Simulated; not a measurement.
# Al2P2Cu, r2SCANh: a self-consistent calculation at fixed positions

Program: an electronic-structure code (development build), plane waves with its own PAW datasets. The cell is a known structure type with other elements put in, then strained and with its atoms displaced. It was generated, and needn't be a real material.

## Input

Lengths are in Å, energies in eV and positions fractional. Keys for the starting density, mixing and convergence are left out.

```yaml
crystal:
  lattice:
    - [3.619712, 0.021146, -0.003659]
    - [-1.791543, 3.123238, -0.003577]
    - [-0.006303, -0.010753, 6.252298]
  atoms:
    - { symbol: Al, position: [0.245357, 0.613183, 0.392565] }
    - { symbol: Al, position: [0.681038, 0.325854, 0.597816] }
    - { symbol: P, position: [0.407087, 0.671038, 0.707411] }
    - { symbol: P, position: [0.670144, 0.352497, 0.249343] }
    - { symbol: Cu, position: [0.014013, 0.077449, 0.993021], spin: 1.0 }
kpoints:
  mp_grid: { grid: [3, 4, 2], shift: [0, 0, 0] }
magnetization:
  spin_polarized: true
scf:
  occupations: { method: methfessel_paxton, width: 0.1112 }
hamiltonian:
  pseudopotentials: { kind: paw }
  xc: r2scanh
basis:
  ecutwfc: 500
```

## Result

The hybrid ran on the mesh above. Its free energy and density were then corrected to a 6×6×3 mesh, by adding the change that an r2SCAN run showed between the two meshes.

- Free energy: -9225.8398 eV per cell, -1845.1680 eV per atom (its zero depends on the PAW datasets)
- Valence electrons: 35
- k-points at the start of the run: 14
- Spin: collinear
- Total spin moment of the cell: about 0.0 μB

Electrons near each atom are the smooth valence density's integral over a sphere (radii in Å: Al 1.40, P 1.39, Cu 1.40). The spheres may overlap, only waves up to 11 Å⁻¹ are summed, and the values aren't ionic charges. The spin moments are the program's own, from other spheres that don't overlap.

| Atom | Electrons | Spin moment, μB |
|---|---|---|
| Al 1 | 3.41 | 0.01 |
| Al 2 | 3.37 | 0.02 |
| P 3 | 5.36 | 0.01 |
| P 4 | 5.18 | 0.00 |
| Cu 5 | 18.36 | 0.01 |

Long-wave Fourier components of the smooth valence density, as its integral over the cell times exp(-iG·r), in electrons:

| h k l | d, Å | Re | Im |
|---|---|---|---|
| 0 0 1 | 6.252 | 13.3 | 0.52 |
| 1 0 0 | 3.150 | 11.9 | -0.68 |
| 0 1 0 | 3.134 | 10.1 | -6.96 |
| 0 0 2 | 3.126 | 11.6 | 0.29 |
| 1 -1 0 | 3.119 | 11.9 | 5.95 |
| 1 0 -1 | 2.817 | 12.7 | -0.96 |
| 1 0 1 | 2.809 | 16.5 | -1.09 |
| 0 1 -1 | 2.805 | 15.2 | -7.79 |
| 0 1 1 | 2.798 | 11.2 | -6.06 |
| 1 -1 -1 | 2.791 | 16.3 | 3.95 |
| 1 -1 1 | 2.791 | 10.6 | 6.24 |
| 1 0 -2 | 2.223 | 13.4 | -2.89 |
| 0 1 -2 | 2.217 | 10.5 | -6.83 |
| 1 0 2 | 2.215 | 12.7 | 0.06 |

This state isn't known to be the ground state.
